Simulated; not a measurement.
# Ti2O2Cl2, a composed functional: a self-consistent calculation at fixed positions

Program: an electronic-structure code (development build), plane waves with its own PAW datasets. The cell is a known structure type with other elements put in, at an estimated volume. It was generated, and needn't be a real material.

## Input

Lengths are in Å, energies in eV and positions fractional. Keys for the starting density, mixing and convergence are left out.

```yaml
crystal:
  lattice:
    - [3.654253, 0.0, 0.0]
    - [0.0, 3.644158, 0.0]
    - [0.0, 0.0, 7.742574]
  atoms:
    - { symbol: Ti, position: [0.0, 0.5, 0.07], spin: 1.0 }
    - { symbol: Ti, position: [0.5, 0.0, 0.93], spin: -1.0 }
    - { symbol: O, position: [0.0, 0.0, 0.94], spin: 0.0 }
    - { symbol: O, position: [0.5, 0.5, 0.06], spin: 0.0 }
    - { symbol: Cl, position: [0.0, 0.0, 0.3], spin: 0.0 }
    - { symbol: Cl, position: [0.5, 0.5, 0.7], spin: 0.0 }
kpoints:
  mp_grid: { grid: [5, 5, 3], shift: [0, 0, 0] }
magnetization:
  spin_polarized: true
scf:
  occupations: { method: methfessel_paxton, width: 0.1906 }
hamiltonian:
  pseudopotentials: { kind: paw }
  xc:
    exchange: hjs_pbesol
    correlation: pbesol
    exx: { coeff: 0.178, omega: 0.202 }
total_charge: -2
basis:
  ecutwfc: 420
```

## Result

- Free energy: -8203.4812 eV per cell, -1367.2469 eV per atom (its zero depends on the PAW datasets)
- Energy extrapolated to zero smearing: -8203.4805 eV per cell
- Valence electrons: 52
- k-points at the start of the run: 18
- Spin: collinear
- Total spin moment of the cell: about 0.0 μB

Electrons near each atom are the smooth valence density's integral over a sphere (radii in Å: Ti 1.40, O 0.95, Cl 1.28). The spheres may overlap, only waves up to 11 Å⁻¹ are summed, and the values aren't ionic charges. The spin moments are the program's own, from other spheres that don't overlap.

| Atom | Electrons | Spin moment, μB |
|---|---|---|
| Ti 1 | 12.39 | 0.74 |
| Ti 2 | 12.39 | -0.74 |
| O 3 | 5.99 | 0.04 |
| O 4 | 5.99 | -0.04 |
| Cl 5 | 6.39 | 0.01 |
| Cl 6 | 6.39 | -0.01 |

Long-wave Fourier components of the smooth valence density, as its integral over the cell times exp(-iG·r), in electrons:

| h k l | d, Å | Re | Im |
|---|---|---|---|
| 0 0 1 | 7.743 | 26.7 | 0.00 |
| 0 0 2 | 3.871 | 11.0 | 0.00 |
| 1 0 1 | 3.305 | 0.00 | -10.8 |
| 1 0 -1 | 3.305 | 0.00 | 10.8 |
| 0 1 1 | 3.297 | 0.00 | 2.65 |
| 0 1 -1 | 3.297 | 0.00 | -2.65 |
| 1 0 2 | 2.657 | 0.00 | -1.14 |
| 1 0 -2 | 2.657 | 0.00 | 1.14 |
| 0 1 2 | 2.654 | 0.00 | 19.5 |
| 0 1 -2 | 2.654 | 0.00 | -19.5 |
| 0 0 3 | 2.581 | 11.2 | 0.00 |
| 1 1 0 | 2.580 | 0.54 | 0.00 |
| 1 -1 0 | 2.580 | 0.54 | 0.00 |
| 1 1 1 | 2.448 | -5.58 | 0.00 |

This state isn't known to be the ground state.
